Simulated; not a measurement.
# Ta4S8Al, r2SCAN: a self-consistent calculation at fixed positions

Program: an electronic-structure code (development build), plane waves with its own PAW datasets. The cell is a known structure type with other elements put in, then strained and with its atoms displaced. It was generated, and needn't be a real material.

## Input

Lengths are in Å, energies in eV and positions fractional. Keys for the starting density, mixing and convergence are left out.

```yaml
crystal:
  lattice:
    - [6.624569, 0.057485, 0.122656]
    - [3.324731, 6.109185, -0.188192]
    - [3.39191, 1.805162, 5.71799]
  atoms:
    - { symbol: Ta, position: [0.402949, 0.406334, 0.393809] }
    - { symbol: S, position: [0.637877, 0.638169, 0.61967] }
    - { symbol: S, position: [0.640142, 0.637282, 0.097731] }
    - { symbol: S, position: [0.081415, 0.655173, 0.65506] }
    - { symbol: S, position: [0.635839, 0.111255, 0.638352] }
    - { symbol: Al, position: [0.998372, 0.985739, 0.009924] }
    - { symbol: S, position: [0.138185, 0.146642, 0.597392] }
    - { symbol: S, position: [0.601817, 0.146174, 0.144042] }
    - { symbol: S, position: [0.155958, 0.599734, 0.138231] }
    - { symbol: S, position: [0.134977, 0.136553, 0.134269] }
    - { symbol: Ta, position: [0.404737, 0.395361, 0.812841] }
    - { symbol: Ta, position: [0.824295, 0.401201, 0.399508] }
    - { symbol: Ta, position: [0.409709, 0.810479, 0.397923] }
kpoints:
  mp_grid: { grid: [4, 3, 3], shift: [0.0, 0.5, 0.5] }
magnetization:
  spin_polarized: false
scf:
  occupations: { method: cold, width: 0.0875 }
  lower_state_search: "off"
hamiltonian:
  pseudopotentials: { kind: paw }
  xc: r2scan
basis:
  ecutwfc: 500
```

## Result

- Free energy: -47578.0965 eV per cell, -3659.8536 eV per atom (its zero depends on the PAW datasets)
- Energy extrapolated to zero smearing: -47578.0930 eV per cell
- Valence electrons: 103
- k-points at the start of the run: 19
- Spin: not polarised

Electrons near each atom are the smooth valence density's integral over a sphere (radii in Å: Ta 1.40, S 1.32, Al 1.40). The spheres may overlap, only waves up to 11 Å⁻¹ are summed, and the values aren't ionic charges.

| Atom | Electrons |
|---|---|
| Ta 1 | 11.59 |
| S 2 | 5.92 |
| S 3 | 5.69 |
| S 4 | 5.57 |
| S 5 | 5.72 |
| Al 6 | 2.45 |
| S 7 | 5.56 |
| S 8 | 5.64 |
| S 9 | 5.63 |
| S 10 | 5.57 |
| Ta 11 | 11.59 |
| Ta 12 | 11.71 |
| Ta 13 | 11.59 |

Long-wave Fourier components of the smooth valence density, as its integral over the cell times exp(-iG·r), in electrons:

| h k l | d, Å | Re | Im |
|---|---|---|---|
| 0 1 0 | 5.876 | -20.3 | -8.81 |
| 0 0 1 | 5.722 | -19.5 | -9.46 |
| 1 1 1 | 5.511 | -18.0 | 10.9 |
| 1 0 0 | 5.369 | -19.3 | -7.59 |
| 1 0 1 | 4.955 | 7.76 | -0.66 |
| 1 1 0 | 4.859 | 8.17 | -0.56 |
| 0 1 1 | 4.766 | 8.26 | 0.25 |
| 0 1 -1 | 3.652 | 3.45 | -0.82 |
| 1 2 1 | 3.470 | 3.01 | -1.28 |
| 1 1 2 | 3.439 | 2.64 | -3.71 |
| 1 -1 0 | 3.431 | 3.63 | 0.03 |
| 1 0 -1 | 3.338 | 3.22 | -1.52 |
| 2 1 1 | 3.311 | 2.42 | -1.09 |
| 1 -1 1 | 3.065 | 8.12 | 8.15 |

This state isn't known to be the ground state.
